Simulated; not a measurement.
# K2Ho2Zn2Te6, PBE: a self-consistent calculation at fixed positions

Program: an electronic-structure code (development build), plane waves with its own PAW datasets. The cell is a known structure type with other elements put in, at an estimated volume. It was generated, and needn't be a real material.

## Input

Lengths are in Å, energies in eV and positions fractional. Keys for the starting density, mixing and convergence are left out.

```yaml
crystal:
  lattice:
    - [4.28923, 0.0, 0.0]
    - [2.144615, -8.194535, 0.0]
    - [0.0, 0.0, -11.352085]
  atoms:
    - { symbol: K, position: [0.74448, 0.51104, 0.75] }
    - { symbol: K, position: [0.25552, 0.48896, 0.25] }
    - { symbol: Ho, position: [0.0, 0.0, 0.0], spin: 4.0 }
    - { symbol: Ho, position: [0.0, 0.0, 0.5], spin: -4.0 }
    - { symbol: Zn, position: [0.46034, 0.07932, 0.75] }
    - { symbol: Zn, position: [0.53966, 0.92068, 0.25] }
    - { symbol: Te, position: [0.3776, 0.2448, 0.94405] }
    - { symbol: Te, position: [0.6224, 0.7552, 0.44405] }
    - { symbol: Te, position: [0.6224, 0.7552, 0.05595] }
    - { symbol: Te, position: [0.3776, 0.2448, 0.55595] }
    - { symbol: Te, position: [0.05887, 0.88226, 0.75] }
    - { symbol: Te, position: [0.94113, 0.11774, 0.25] }
kpoints:
  mp_grid: { grid: [4, 3, 2], shift: [0.0, 0.0, 0.0] }
magnetization:
  spin_polarized: true
scf:
  occupations: { method: fermi_dirac }
hamiltonian:
  pseudopotentials: { kind: paw }
  xc: pbe
basis:
  ecutwfc: 420
```

## Result

- Free energy: -74244.1929 eV per cell, -6187.0161 eV per atom (its zero depends on the PAW datasets)
- Energy extrapolated to zero smearing: -74244.1283 eV per cell
- Valence electrons: 180
- k-points at the start of the run: 14
- Spin: collinear
- Total spin moment of the cell: about 0.0 μB

Electrons near each atom are the smooth valence density's integral over a sphere (radii in Å: K 1.40, Ho 1.40, Zn 1.40, Te 1.40). The spheres may overlap, only waves up to 11 Å⁻¹ are summed, and the values aren't ionic charges. The spin moments are the program's own, from other spheres that don't overlap.

| Atom | Electrons | Spin moment, μB |
|---|---|---|
| K 1 | 7.79 | 0.00 |
| K 2 | 7.79 | 0.00 |
| Ho 3 | 18.88 | 3.68 |
| Ho 4 | 18.88 | -3.68 |
| Zn 5 | 11.32 | 0.00 |
| Zn 6 | 11.32 | 0.00 |
| Te 7 | 14.23 | 0.01 |
| Te 8 | 14.23 | -0.01 |
| Te 9 | 14.23 | 0.01 |
| Te 10 | 14.23 | -0.01 |
| Te 11 | 14.26 | 0.00 |
| Te 12 | 14.26 | 0.00 |

Long-wave Fourier components of the smooth valence density, as its integral over the cell times exp(-iG·r), in electrons:

| h k l | d, Å | Re | Im |
|---|---|---|---|
| 0 1 0 | 8.194 | 66.3 | 0.00 |
| 0 1 1 | 6.644 | 9.91 | 0.00 |
| 0 1 -1 | 6.644 | -9.91 | 0.00 |
| 0 0 2 | 5.676 | 14.7 | 0.00 |
| 0 1 2 | 4.666 | 12.1 | 0.00 |
| 0 1 -2 | 4.666 | 12.1 | 0.00 |
| 1 0 0 | 4.149 | 0.93 | 0.00 |
| 1 1 0 | 4.149 | 0.93 | 0.00 |
| 0 2 0 | 4.097 | 9.92 | 0.00 |
| 1 0 1 | 3.897 | 11.8 | 0.00 |
| 1 0 -1 | 3.897 | -11.8 | 0.00 |
| 1 1 1 | 3.897 | -11.8 | 0.00 |
| 1 1 -1 | 3.897 | 11.8 | 0.00 |
| 0 2 1 | 3.854 | -4.15 | 0.00 |

This state isn't known to be the ground state. An open f shell has many self-consistent states, and a run often ends in a higher one.
